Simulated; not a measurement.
# Cs2Y2Cd2Se6, PBEsol: a self-consistent calculation at fixed positions

Program: an electronic-structure code (development build), plane waves with its own PAW datasets. The cell is a known structure type with other elements put in, at an estimated volume, with no exact symmetry. It was generated, and needn't be a real material.

## Input

Lengths are in Å, energies in eV and positions fractional. Keys for the starting density, mixing and convergence are left out.

```yaml
crystal:
  lattice:
    - [4.12785571, -0.02687119, 0.01384844]
    - [2.11407142, -7.81377273, 0.00810183]
    - [-0.03614913, 0.00164735, -10.81648736]
  atoms:
    - { symbol: Cs, position: [0.769598, 0.525683, 0.767606] }
    - { symbol: Cs, position: [0.241, 0.47792, 0.258763] }
    - { symbol: "Y", position: [0.967342, 0.982232, 0.99529] }
    - { symbol: "Y", position: [0.015915, 0.989718, 0.473718] }
    - { symbol: Cd, position: [0.524673, 0.088983, 0.769451] }
    - { symbol: Cd, position: [0.53832, 0.882083, 0.241789] }
    - { symbol: Se, position: [0.422579, 0.236831, 0.952243] }
    - { symbol: Se, position: [0.562717, 0.765529, 0.454533] }
    - { symbol: Se, position: [0.657595, 0.727554, 0.059963] }
    - { symbol: Se, position: [0.355458, 0.238232, 0.552662] }
    - { symbol: Se, position: [0.027338, 0.860771, 0.752896] }
    - { symbol: Se, position: [0.954639, 0.118496, 0.23643] }
kpoints:
  mp_grid: { grid: [5, 3, 2], shift: [0.5, 0.0, 0.5] }
magnetization:
  spin_polarized: false
scf:
  occupations: { method: fermi_dirac }
  lower_state_search: "off"
hamiltonian:
  pseudopotentials: { kind: paw }
  xc: pbesol
total_charge: 2
basis:
  ecutwfc: 420
```

## Result

- Free energy: -67704.0499 eV per cell, -5642.0042 eV per atom (its zero depends on the PAW datasets)
- Energy extrapolated to zero smearing: -67703.9008 eV per cell
- Valence electrons: 174
- k-points at the start of the run: 15
- Spin: not polarised

Electrons near each atom are the smooth valence density's integral over a sphere (radii in Å: Cs 1.40, Y 1.40, Cd 1.40, Se 1.40). The spheres may overlap, only waves up to 11 Å⁻¹ are summed, and the values aren't ionic charges.

| Atom | Electrons |
|---|---|
| Cs 1 | 6.67 |
| Cs 2 | 6.66 |
| Y 3 | 8.86 |
| Y 4 | 8.88 |
| Cd 5 | 19.03 |
| Cd 6 | 18.99 |
| Se 7 | 15.11 |
| Se 8 | 15.09 |
| Se 9 | 15.08 |
| Se 10 | 14.85 |
| Se 11 | 15.03 |
| Se 12 | 15.00 |

Long-wave Fourier components of the smooth valence density, as its integral over the cell times exp(-iG·r), in electrons:

| h k l | d, Å | Re | Im |
|---|---|---|---|
| 0 0 1 | 10.816 | 5.22 | -1.92 |
| 0 1 0 | 7.800 | 56.1 | 5.75 |
| 0 1 -1 | 6.327 | -16.8 | -1.66 |
| 0 1 1 | 6.326 | 17.2 | -0.75 |
| 0 0 2 | 5.408 | -13.2 | 3.06 |
| 0 1 -2 | 4.445 | -19.8 | -7.26 |
| 0 1 2 | 4.444 | -15.4 | 0.56 |
| 1 1 0 | 4.003 | -26.4 | 5.47 |
| 1 0 0 | 3.978 | -29.4 | 7.82 |
| 0 2 0 | 3.900 | -20.4 | -1.47 |
| 1 1 -1 | 3.762 | 32.8 | 9.69 |
| 1 1 1 | 3.746 | -34.7 | 7.29 |
| 1 0 -1 | 3.741 | -8.01 | 12.6 |
| 1 0 1 | 3.725 | 8.18 | 11.8 |

This state isn't known to be the ground state.
